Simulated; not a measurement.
# La4Si12Ir4, r2SCAN: a self-consistent calculation at fixed positions

Program: an electronic-structure code (development build), plane waves with its own PAW datasets. The cell is disordered. It was generated, and needn't be a real material.

## Input

Lengths are in Å, energies in eV and positions fractional. Keys for the starting density, mixing and convergence are left out.

```yaml
crystal:
  lattice:
    - [8.811508, 0.362069, 0.468962]
    - [0.437561, 7.57619, -0.974767]
    - [-0.64339, 1.004005, 5.711677]
  atoms:
    - { symbol: La, position: [0.157468, 0.245112, 0.285502] }
    - { symbol: La, position: [0.360015, 0.908451, 0.008995] }
    - { symbol: La, position: [0.530302, 0.400121, 0.304942] }
    - { symbol: La, position: [0.875985, 0.549793, 0.479457] }
    - { symbol: Si, position: [0.985278, 0.025393, 0.568417] }
    - { symbol: Si, position: [0.616824, 0.119014, 0.005615] }
    - { symbol: Si, position: [0.321468, 0.905308, 0.506091] }
    - { symbol: Si, position: [0.24347, 0.592527, 0.388648] }
    - { symbol: Si, position: [0.84774, 0.094306, 0.222011] }
    - { symbol: Si, position: [0.344092, 0.318658, 0.690018] }
    - { symbol: Si, position: [0.299116, 0.533336, 0.959305] }
    - { symbol: Si, position: [0.649822, 0.717564, 0.851228] }
    - { symbol: Ir, position: [0.663361, 0.868849, 0.298258] }
    - { symbol: Ir, position: [0.755303, 0.205993, 0.667811] }
    - { symbol: Ir, position: [0.832106, 0.433617, 0.984614] }
    - { symbol: Ir, position: [0.121534, 0.742687, 0.716228] }
    - { symbol: Si, position: [0.099938, 0.381068, 0.815403] }
    - { symbol: Si, position: [0.028563, 0.009716, 0.960193] }
    - { symbol: Si, position: [0.096653, 0.851199, 0.299149] }
    - { symbol: Si, position: [0.565306, 0.439324, 0.80833] }
kpoints:
  mp_grid: { grid: [2, 3, 3], shift: [0.5, 0.5, 0.0] }
magnetization:
  spin_polarized: false
scf:
  occupations: { method: fermi_dirac }
  lower_state_search: "off"
hamiltonian:
  pseudopotentials: { kind: paw }
  xc: r2scan
basis:
  ecutwfc: 500
```

## Result

- Free energy: -80519.8837 eV per cell, -4025.9942 eV per atom (its zero depends on the PAW datasets)
- Energy extrapolated to zero smearing: -80519.6760 eV per cell
- Valence electrons: 160
- k-points at the start of the run: 9
- Spin: not polarised

Electrons near each atom are the smooth valence density's integral over a sphere (radii in Å: La 1.40, Si 1.40, Ir 1.40). The spheres may overlap, only waves up to 11 Å⁻¹ are summed, and the values aren't ionic charges.

| Atom | Electrons |
|---|---|
| La 1 | 8.46 |
| La 2 | 8.39 |
| La 3 | 8.41 |
| La 4 | 8.30 |
| Si 5 | 3.89 |
| Si 6 | 3.56 |
| Si 7 | 3.35 |
| Si 8 | 3.60 |
| Si 9 | 3.68 |
| Si 10 | 3.61 |
| Si 11 | 3.73 |
| Si 12 | 3.12 |
| Ir 13 | 15.81 |
| Ir 14 | 16.06 |
| Ir 15 | 15.97 |
| Ir 16 | 16.24 |
| Si 17 | 3.56 |
| Si 18 | 3.70 |
| Si 19 | 3.95 |
| Si 20 | 3.80 |

Long-wave Fourier components of the smooth valence density, as its integral over the cell times exp(-iG·r), in electrons:

| h k l | d, Å | Re | Im |
|---|---|---|---|
| 1 0 0 | 8.782 | 10.5 | 17.8 |
| 0 1 0 | 7.612 | -5.42 | -2.04 |
| 1 1 0 | 6.037 | 11.4 | -4.17 |
| 0 0 1 | 5.822 | -1.35 | 2.96 |
| 1 -1 0 | 5.504 | -25.1 | -5.76 |
| 1 0 -1 | 4.979 | -7.40 | -16.0 |
| 1 0 1 | 4.734 | 0.21 | 14.5 |
| 0 1 1 | 4.726 | -3.03 | -10.9 |
| 0 1 -1 | 4.529 | -6.79 | 4.68 |
| 2 0 0 | 4.391 | -23.2 | -11.8 |
| 1 1 -1 | 4.196 | 5.53 | -44.6 |
| 1 1 1 | 4.185 | -10.3 | 8.15 |
| 1 -1 -1 | 4.139 | -22.7 | 21.9 |
| 2 1 0 | 3.967 | 13.1 | -7.67 |

This state isn't known to be the ground state.
